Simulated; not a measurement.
# O5Pb2TeMg, PBE: a self-consistent calculation at fixed positions

Program: an electronic-structure code (development build), plane waves with its own PAW datasets. The cell is a crystal's, with a point defect. It was generated, and needn't be a real material.

## Input

Lengths are in Å, energies in eV and positions fractional. Keys for the starting density, mixing and convergence are left out.

```yaml
crystal:
  lattice:
    - [-0.00449, 3.870196, 3.811941]
    - [4.045295, -0.186006, 3.993457]
    - [3.927324, 3.933741, -0.068034]
  atoms:
    - { symbol: O, position: [0.742899, 0.285016, 0.229961] }
    - { symbol: O, position: [0.290302, 0.734959, 0.75084] }
    - { symbol: O, position: [0.771956, 0.253338, 0.735203] }
    - { symbol: O, position: [0.248661, 0.263187, 0.744508] }
    - { symbol: O, position: [0.723474, 0.743172, 0.249179] }
    - { symbol: Pb, position: [0.261968, 0.240952, 0.266403] }
    - { symbol: Pb, position: [0.755769, 0.746078, 0.719776] }
    - { symbol: Te, position: [0.506797, 0.494694, 0.506072] }
    - { symbol: Mg, position: [0.001924, 0.00546, 0.99092] }
kpoints:
  mp_grid: { grid: [4, 4, 4], shift: [0.0, 0.0, 0.0] }
magnetization:
  spin_polarized: false
scf:
  occupations: { method: fermi_dirac }
  lower_state_search: "off"
hamiltonian:
  pseudopotentials: { kind: paw }
  xc: pbe
total_charge: 2
basis:
  ecutwfc: 420
```

## Result

- Free energy: -35573.1415 eV per cell, -3952.5713 eV per atom (its zero depends on the PAW datasets)
- Energy extrapolated to zero smearing: -35573.1337 eV per cell
- Valence electrons: 82
- k-points at the start of the run: 36
- Spin: not polarised

Electrons near each atom are the smooth valence density's integral over a sphere (radii in Å: O 0.95, Pb 1.40, Te 1.40, Mg 1.40). The spheres may overlap, only waves up to 11 Å⁻¹ are summed, and the values aren't ionic charges.

| Atom | Electrons |
|---|---|
| O 1 | 5.63 |
| O 2 | 5.65 |
| O 3 | 5.66 |
| O 4 | 5.65 |
| O 5 | 5.68 |
| Pb 6 | 11.67 |
| Pb 7 | 11.67 |
| Te 8 | 14.97 |
| Mg 9 | 9.51 |

Long-wave Fourier components of the smooth valence density, as its integral over the cell times exp(-iG·r), in electrons:

| h k l | d, Å | Re | Im |
|---|---|---|---|
| 0 1 0 | 4.774 | -6.05 | -6.22 |
| 0 0 1 | 4.591 | -6.70 | 6.40 |
| 1 0 0 | 4.491 | -5.73 | 6.02 |
| 1 1 1 | 4.486 | -1.09 | 6.10 |
| 1 0 1 | 3.988 | 15.6 | 0.67 |
| 0 1 1 | 3.986 | 5.41 | -1.04 |
| 1 1 0 | 3.930 | 5.14 | -3.35 |
| 0 1 -1 | 2.890 | 25.3 | -0.34 |
| 1 -1 0 | 2.861 | 25.8 | -0.04 |
| 1 2 1 | 2.837 | 16.8 | 1.16 |
| 1 1 2 | 2.779 | 24.2 | 1.96 |
| 1 0 -1 | 2.761 | 16.1 | -2.09 |
| 2 1 1 | 2.716 | 24.2 | -3.38 |
| 1 -1 1 | 2.471 | -6.21 | -2.48 |

This state isn't known to be the ground state.
